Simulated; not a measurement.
# In2Be6F6PdZn, a composed functional: a self-consistent calculation at fixed positions

Program: an electronic-structure code (development build), plane waves with its own PAW datasets. The cell is a stack of two films. It was generated, and needn't be a real material.

## Input

Lengths are in Å, energies in eV and positions fractional. Keys for the starting density, mixing and convergence are left out.

```yaml
crystal:
  lattice:
    - [4.883228, -0.01714, -0.037139]
    - [-2.22756, -4.309398, 0.048129]
    - [-0.066359, -0.066052, 9.805485]
  atoms:
    - { symbol: In, position: [0.860882, 0.008713, 0.41874] }
    - { symbol: In, position: [0.203101, 0.704045, 0.427357] }
    - { symbol: Be, position: [0.904304, 0.376952, 0.316221] }
    - { symbol: Be, position: [0.21269, 0.668685, 0.071132] }
    - { symbol: Be, position: [0.868819, 0.023002, 0.058756] }
    - { symbol: Be, position: [0.54168, 0.718261, 0.304593] }
    - { symbol: Be, position: [0.581466, 0.400801, 0.069487] }
    - { symbol: Be, position: [0.166162, 0.004503, 0.302765] }
    - { symbol: F, position: [0.71878, 0.596381, 0.779602] }
    - { symbol: F, position: [0.778628, 0.082905, 0.62216] }
    - { symbol: F, position: [0.595933, 0.018725, 0.964898] }
    - { symbol: F, position: [0.282916, 0.170095, 0.552224] }
    - { symbol: F, position: [0.199211, 0.683597, 0.705791] }
    - { symbol: F, position: [0.109918, 0.088993, 0.831196] }
    - { symbol: Pd, position: [0.017517, 0.848416, 0.671142] }
    - { symbol: Zn, position: [0.363531, 0.581898, 0.884394] }
kpoints:
  mp_grid: { grid: [4, 4, 2], shift: [0.0, 0.0, 0.0] }
magnetization:
  spin_polarized: false
scf:
  occupations: { method: fermi_dirac }
  lower_state_search: "off"
hamiltonian:
  pseudopotentials: { kind: paw }
  xc: { exchange: rpbe, correlation: lda }
basis:
  ecutwfc: 420
```

## Result

- Free energy: -27186.3120 eV per cell, -1699.1445 eV per atom (its zero depends on the PAW datasets)
- Energy extrapolated to zero smearing: -27186.2450 eV per cell
- Valence electrons: 110
- k-points at the start of the run: 20
- Spin: not polarised

Electrons near each atom are the smooth valence density's integral over a sphere (radii in Å: In 1.40, Be 1.31, F 0.96, Pd 1.40, Zn 1.40). The spheres may overlap, only waves up to 11 Å⁻¹ are summed, and the values aren't ionic charges.

| Atom | Electrons |
|---|---|
| In 1 | 12.39 |
| In 2 | 12.23 |
| Be 3 | 2.62 |
| Be 4 | 1.58 |
| Be 5 | 2.11 |
| Be 6 | 2.55 |
| Be 7 | 1.34 |
| Be 8 | 2.70 |
| F 9 | 6.87 |
| F 10 | 6.78 |
| F 11 | 6.78 |
| F 12 | 6.80 |
| F 13 | 7.43 |
| F 14 | 6.80 |
| Pd 15 | 20.29 |
| Zn 16 | 11.47 |

Long-wave Fourier components of the smooth valence density, as its integral over the cell times exp(-iG·r), in electrons:

| h k l | d, Å | Re | Im |
|---|---|---|---|
| 0 0 1 | 9.804 | -20.2 | 32.0 |
| 0 0 2 | 4.902 | 0.47 | 11.2 |
| 1 0 0 | 4.346 | 17.6 | -10.8 |
| 0 1 0 | 4.317 | 18.3 | 22.1 |
| 1 -1 0 | 4.152 | 6.58 | 5.41 |
| 1 0 -1 | 3.982 | -27.3 | -4.86 |
| 0 1 1 | 3.971 | -24.9 | -3.68 |
| 1 0 1 | 3.964 | -16.1 | 9.91 |
| 0 1 -1 | 3.931 | -3.82 | -6.45 |
| 1 -1 -1 | 3.851 | -9.85 | -3.65 |
| 1 -1 1 | 3.797 | 8.13 | 18.3 |
| 0 0 3 | 3.268 | 8.46 | -7.11 |
| 0 1 2 | 3.263 | 5.50 | -19.4 |
| 1 0 -2 | 3.262 | -16.6 | 7.61 |

This state isn't known to be the ground state.
